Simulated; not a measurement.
# Ni4Ag7O8, BLYP +U: a self-consistent calculation at fixed positions

Program: an electronic-structure code (development build), plane waves with its own PAW datasets. The cell is a crystal's, with a point defect. It was generated, and needn't be a real material.

## Input

Lengths are in Å, energies in eV and positions fractional. Keys for the starting density, mixing and convergence are left out.

```yaml
crystal:
  lattice:
    - [4.427408, 2.664355, -0.133367]
    - [-2.89338, 5.227862, -0.092959]
    - [-1.580452, 0.646817, 7.759339]
  atoms:
    - { symbol: Ni, position: [0.00251, 0.017791, 0.987237] }
    - { symbol: Ni, position: [0.993948, 0.475501, 0.998004] }
    - { symbol: Ni, position: [0.488342, 0.24194, 0.00909] }
    - { symbol: Ni, position: [0.51194, 0.734523, 0.011447] }
    - { symbol: Ag, position: [0.114251, 0.341136, 0.651642] }
    - { symbol: Ag, position: [0.104339, 0.828, 0.653171] }
    - { symbol: Ag, position: [0.626872, 0.59527, 0.636052] }
    - { symbol: Ag, position: [0.383543, 0.410006, 0.369516] }
    - { symbol: Ag, position: [0.378504, 0.913647, 0.364648] }
    - { symbol: Ag, position: [0.898837, 0.169338, 0.361691] }
    - { symbol: Ag, position: [0.894907, 0.665689, 0.336689] }
    - { symbol: O, position: [0.185167, 0.225237, 0.136976] }
    - { symbol: O, position: [0.153141, 0.721737, 0.121029] }
    - { symbol: O, position: [0.668197, 0.481561, 0.116534] }
    - { symbol: O, position: [0.669489, 0.954712, 0.133567] }
    - { symbol: O, position: [0.304622, 0.040516, 0.86527] }
    - { symbol: O, position: [0.270497, 0.547315, 0.874963] }
    - { symbol: O, position: [0.795089, 0.288839, 0.882889] }
    - { symbol: O, position: [0.840855, 0.769682, 0.876655] }
kpoints:
  mp_grid: { grid: [4, 3, 3], shift: [0.0, 0.5, 0.0] }
magnetization:
  spin_polarized: false
scf:
  occupations: { method: fermi_dirac }
  lower_state_search: "off"
hamiltonian:
  pseudopotentials: { kind: paw }
  xc: blyp
  hubbard:
    projectors: all-electron-ortho-atomic
    sites: [{ species: Ni, l: d, u_eff: 6.55 }]
basis:
  ecutwfc: 420
```

## Result

- Free energy: -81162.2187 eV per cell, -4271.6957 eV per atom (its zero depends on the PAW datasets)
- Energy extrapolated to zero smearing: -81162.0760 eV per cell
- Valence electrons: 253
- k-points at the start of the run: 19
- Spin: not polarised

Electrons near each atom are the smooth valence density's integral over a sphere (radii in Å: Ni 1.38, Ag 1.40, O 0.95). The spheres may overlap, only waves up to 11 Å⁻¹ are summed, and the values aren't ionic charges.

| Atom | Electrons |
|---|---|
| Ni 1 | 18.17 |
| Ni 2 | 18.81 |
| Ni 3 | 18.14 |
| Ni 4 | 18.47 |
| Ag 5 | 18.02 |
| Ag 6 | 18.03 |
| Ag 7 | 18.01 |
| Ag 8 | 18.01 |
| Ag 9 | 17.98 |
| Ag 10 | 18.00 |
| Ag 11 | 18.06 |
| O 12 | 5.66 |
| O 13 | 5.58 |
| O 14 | 5.72 |
| O 15 | 5.61 |
| O 16 | 5.60 |
| O 17 | 5.62 |
| O 18 | 5.67 |
| O 19 | 5.57 |

Eigenvalues of the Hubbard occupation matrices (for one spin):

- Ni 1 3d: 0.43 0.78 0.99 0.99 1.00
- Ni 2 3d: 0.54 0.62 0.99 0.99 1.00
- Ni 3 3d: 0.43 0.78 0.99 0.99 1.00
- Ni 4 3d: 0.39 0.83 0.99 0.99 0.99

Long-wave Fourier components of the smooth valence density, as its integral over the cell times exp(-iG·r), in electrons:

| h k l | d, Å | Re | Im |
|---|---|---|---|
| 0 0 1 | 7.750 | 24.0 | -13.4 |
| 0 1 0 | 5.895 | -16.8 | 6.57 |
| 0 1 1 | 5.101 | 0.89 | -16.9 |
| 1 0 0 | 5.098 | 17.7 | -11.7 |
| 1 0 -1 | 4.614 | -12.6 | -5.03 |
| 0 1 -1 | 4.367 | 12.2 | 2.28 |
| 1 1 0 | 3.979 | -1.26 | -16.7 |
| 1 0 1 | 3.975 | 3.36 | 19.8 |
| 0 0 2 | 3.875 | 34.9 | 13.5 |
| 1 -1 0 | 3.744 | 16.3 | -3.17 |
| 1 -1 -1 | 3.705 | -9.19 | -7.81 |
| 1 1 -1 | 3.566 | -12.5 | 0.51 |
| 1 1 1 | 3.514 | 3.68 | 9.84 |
| 0 1 2 | 3.506 | 11.7 | 5.91 |

This state isn't known to be the ground state.
